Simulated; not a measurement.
# TmS2Rb, PBE: a self-consistent calculation at fixed positions

Program: an electronic-structure code (development build), plane waves with its own PAW datasets. The cell matches entry 4030788 of the Crystallography Open Database, at 1.000 times its volume per atom.

## Input

Lengths are in Å, energies in eV and positions fractional. Keys for the starting density, mixing and convergence are left out.

```yaml
crystal:
  lattice:
    - [2.010334, 3.481999, 0.0]
    - [-2.010334, 3.481999, 0.0]
    - [-2.010334, 1.160663, 7.613936]
  atoms:
    - { symbol: Tm, position: [0.5, 0.0, 0.5] }
    - { symbol: S, position: [0.2305, 0.539, 0.6915] }
    - { symbol: S, position: [0.7695, 0.461, 0.3085] }
    - { symbol: Rb, position: [0.0, 0.0, 0.0] }
kpoints:
  mp_grid: { grid: [5, 5, 3], shift: [0.0, 0.0, 0.0] }
magnetization:
  spin_polarized: false
scf:
  occupations: { method: fermi_dirac }
  lower_state_search: "off"
hamiltonian:
  pseudopotentials: { kind: paw }
  xc: pbe
basis:
  ecutwfc: 420
```

## Result

- Free energy: -17989.3357 eV per cell, -4497.3339 eV per atom (its zero depends on the PAW datasets)
- Energy extrapolated to zero smearing: -17989.1269 eV per cell
- Valence electrons: 44
- k-points at the start of the run: 24
- Spin: not polarised

Electrons near each atom are the smooth valence density's integral over a sphere (radii in Å: Tm 1.40, S 1.32, Rb 1.40). The spheres may overlap, only waves up to 11 Å⁻¹ are summed, and the values aren't ionic charges.

| Atom | Electrons |
|---|---|
| Tm 1 | 20.79 |
| S 2 | 5.35 |
| S 3 | 5.35 |
| Rb 4 | 7.50 |

Long-wave Fourier components of the smooth valence density, as its integral over the cell times exp(-iG·r), in electrons:

| h k l | d, Å | Re | Im |
|---|---|---|---|
| 0 0 1 | 7.614 | -17.5 | 0.00 |
| 0 0 2 | 3.807 | 17.4 | 0.00 |
| 1 1 0 | 3.442 | -11.1 | 0.00 |
| 0 1 1 | 3.442 | -11.1 | 0.00 |
| 1 0 0 | 3.442 | -11.1 | 0.00 |
| 1 1 1 | 3.331 | 15.2 | 0.00 |
| 0 1 0 | 3.331 | 15.2 | 0.00 |
| 1 0 -1 | 3.331 | 15.2 | 0.00 |
| 1 1 -1 | 2.973 | 24.4 | 0.00 |
| 0 1 2 | 2.973 | 24.4 | 0.00 |
| 1 0 1 | 2.973 | 24.4 | 0.00 |
| 0 1 -1 | 2.769 | -8.62 | 0.00 |
| 1 0 -2 | 2.769 | -8.62 | 0.00 |
| 1 1 2 | 2.769 | -8.62 | 0.00 |

This state isn't known to be the ground state.
